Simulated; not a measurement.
# Te2CsI, PBE: a self-consistent calculation at fixed positions

Program: an electronic-structure code (development build), plane waves with its own PAW datasets. The cell is a known structure type with other elements put in, then strained and with its atoms displaced. It was generated, and needn't be a real material.

## Input

Lengths are in Å, energies in eV and positions fractional. Keys for the starting density, mixing and convergence are left out.

```yaml
crystal:
  lattice:
    - [2.275045, 3.961629, -0.005]
    - [-2.327478, 3.991901, 0.159056]
    - [-0.279631, -2.490096, 8.670037]
  atoms:
    - { symbol: Te, position: [0.212215, 0.312413, 0.808708] }
    - { symbol: Te, position: [0.773028, 0.769804, 0.214111] }
    - { symbol: Cs, position: [0.433713, 0.486044, 0.492439] }
    - { symbol: I, position: [0.048663, 0.979606, 0.997123] }
kpoints:
  mp_grid: { grid: [5, 5, 2], shift: [0.5, 0.5, 0.0] }
magnetization:
  spin_polarized: false
scf:
  occupations: { method: fermi_dirac }
  lower_state_search: "off"
hamiltonian:
  pseudopotentials: { kind: paw }
  xc: pbe
basis:
  ecutwfc: 420
```

## Result

- Free energy: -27143.1004 eV per cell, -6785.7751 eV per atom (its zero depends on the PAW datasets)
- Energy extrapolated to zero smearing: -27143.0363 eV per cell
- Valence electrons: 58
- k-points at the start of the run: 26
- Spin: not polarised

Electrons near each atom are the smooth valence density's integral over a sphere (radii in Å: Te 1.40, Cs 1.40, I 1.40). The spheres may overlap, only waves up to 11 Å⁻¹ are summed, and the values aren't ionic charges.

| Atom | Electrons |
|---|---|
| Te 1 | 14.05 |
| Te 2 | 14.07 |
| Cs 3 | 6.71 |
| I 4 | 14.93 |

Long-wave Fourier components of the smooth valence density, as its integral over the cell times exp(-iG·r), in electrons:

| h k l | d, Å | Re | Im |
|---|---|---|---|
| 0 0 1 | 8.701 | 16.8 | -0.74 |
| 0 0 2 | 4.350 | -2.12 | 3.80 |
| 0 1 0 | 3.998 | 4.51 | 1.88 |
| 1 1 -1 | 3.908 | -0.11 | -3.28 |
| 1 0 0 | 3.890 | 11.7 | -5.13 |
| 1 1 0 | 3.842 | -6.37 | 4.77 |
| 1 0 -1 | 3.832 | -4.30 | -4.51 |
| 0 1 -1 | 3.740 | -5.51 | 5.52 |
| 0 1 1 | 3.535 | 33.5 | -4.12 |
| 1 1 -2 | 3.340 | 30.5 | -1.99 |
| 1 0 1 | 3.324 | 33.9 | -2.00 |
| 1 1 1 | 3.220 | 3.12 | -2.16 |
| 1 0 -2 | 3.219 | -7.01 | -7.33 |
| 0 1 -2 | 3.059 | -1.32 | 1.89 |

This state isn't known to be the ground state.
